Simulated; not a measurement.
# Zn2Al4O8, r2SCAN: a self-consistent calculation at fixed positions

Program: an electronic-structure code (development build), plane waves with its own PAW datasets. The cell is strained, with displaced atoms. It was generated, and needn't be a real material.

## Input

Lengths are in Å, energies in eV and positions fractional. Keys for the starting density, mixing and convergence are left out.

```yaml
crystal:
  lattice:
    - [0.015106, 4.070031, 4.04556]
    - [4.084386, 0.017842, 4.042824]
    - [4.051458, 4.034366, 0.05077]
  atoms:
    - { symbol: Zn, position: [0.110881, 0.131875, 0.124466] }
    - { symbol: Zn, position: [0.881121, 0.87225, 0.878394] }
    - { symbol: Al, position: [0.499152, 0.493928, 0.507724] }
    - { symbol: Al, position: [0.006502, 0.501779, 0.489517] }
    - { symbol: Al, position: [0.498222, 0.497462, 0.00704] }
    - { symbol: Al, position: [0.500799, 0.007238, 0.493465] }
    - { symbol: O, position: [0.277311, 0.243969, 0.261636] }
    - { symbol: O, position: [0.297383, 0.740319, 0.730544] }
    - { symbol: O, position: [0.256763, 0.263237, 0.708054] }
    - { symbol: O, position: [0.73913, 0.292385, 0.734394] }
    - { symbol: O, position: [0.715197, 0.265689, 0.24932] }
    - { symbol: O, position: [0.737957, 0.742004, 0.738655] }
    - { symbol: O, position: [0.251535, 0.71318, 0.265722] }
    - { symbol: O, position: [0.738121, 0.742678, 0.28332] }
kpoints:
  mp_grid: { grid: [4, 4, 4], shift: [0.5, 0.0, 0.5] }
magnetization:
  spin_polarized: false
scf:
  occupations: { method: fermi_dirac }
  lower_state_search: "off"
hamiltonian:
  pseudopotentials: { kind: paw }
  xc: r2scan
basis:
  ecutwfc: 500
```

## Result

- Free energy: -13380.9863 eV per cell, -955.7847 eV per atom (its zero depends on the PAW datasets)
- Energy extrapolated to zero smearing: -13380.9863 eV per cell
- Valence electrons: 84
- k-points at the start of the run: 32
- Spin: not polarised

Electrons near each atom are the smooth valence density's integral over a sphere (radii in Å: Zn 1.40, Al 1.40, O 0.95). The spheres may overlap, only waves up to 11 Å⁻¹ are summed, and the values aren't ionic charges.

| Atom | Electrons |
|---|---|
| Zn 1 | 12.09 |
| Zn 2 | 12.05 |
| Al 3 | 3.51 |
| Al 4 | 3.76 |
| Al 5 | 3.77 |
| Al 6 | 3.90 |
| O 7 | 5.90 |
| O 8 | 5.90 |
| O 9 | 5.91 |
| O 10 | 5.89 |
| O 11 | 5.93 |
| O 12 | 5.86 |
| O 13 | 5.90 |
| O 14 | 5.90 |

Long-wave Fourier components of the smooth valence density, as the integral over the cell of the density times exp(-iG·r), in electrons:

| h k l | d, Å | Re | Im |
|---|---|---|---|
| 1 1 1 | 4.698 | -4.80 | 0.00 |
| 1 0 0 | 4.675 | 7.10 | 0.48 |
| 0 1 0 | 4.670 | 6.68 | -0.17 |
| 0 0 1 | 4.620 | 6.57 | -0.34 |
| 0 1 1 | 4.060 | -0.48 | -0.92 |
| 1 0 1 | 4.043 | 1.34 | 0.94 |
| 1 1 0 | 4.018 | 0.36 | -0.21 |
| 1 2 1 | 2.873 | -17.2 | 0.52 |
| 1 -1 0 | 2.871 | 17.1 | -0.14 |
| 2 1 1 | 2.869 | -17.4 | -1.95 |
| 1 1 2 | 2.858 | -17.2 | -0.33 |
| 1 0 -1 | 2.839 | 17.2 | 1.39 |
| 0 1 -1 | 2.831 | 17.2 | 0.15 |
| 0 2 1 | 2.453 | -11.2 | 0.61 |

This state isn't known to be the ground state.
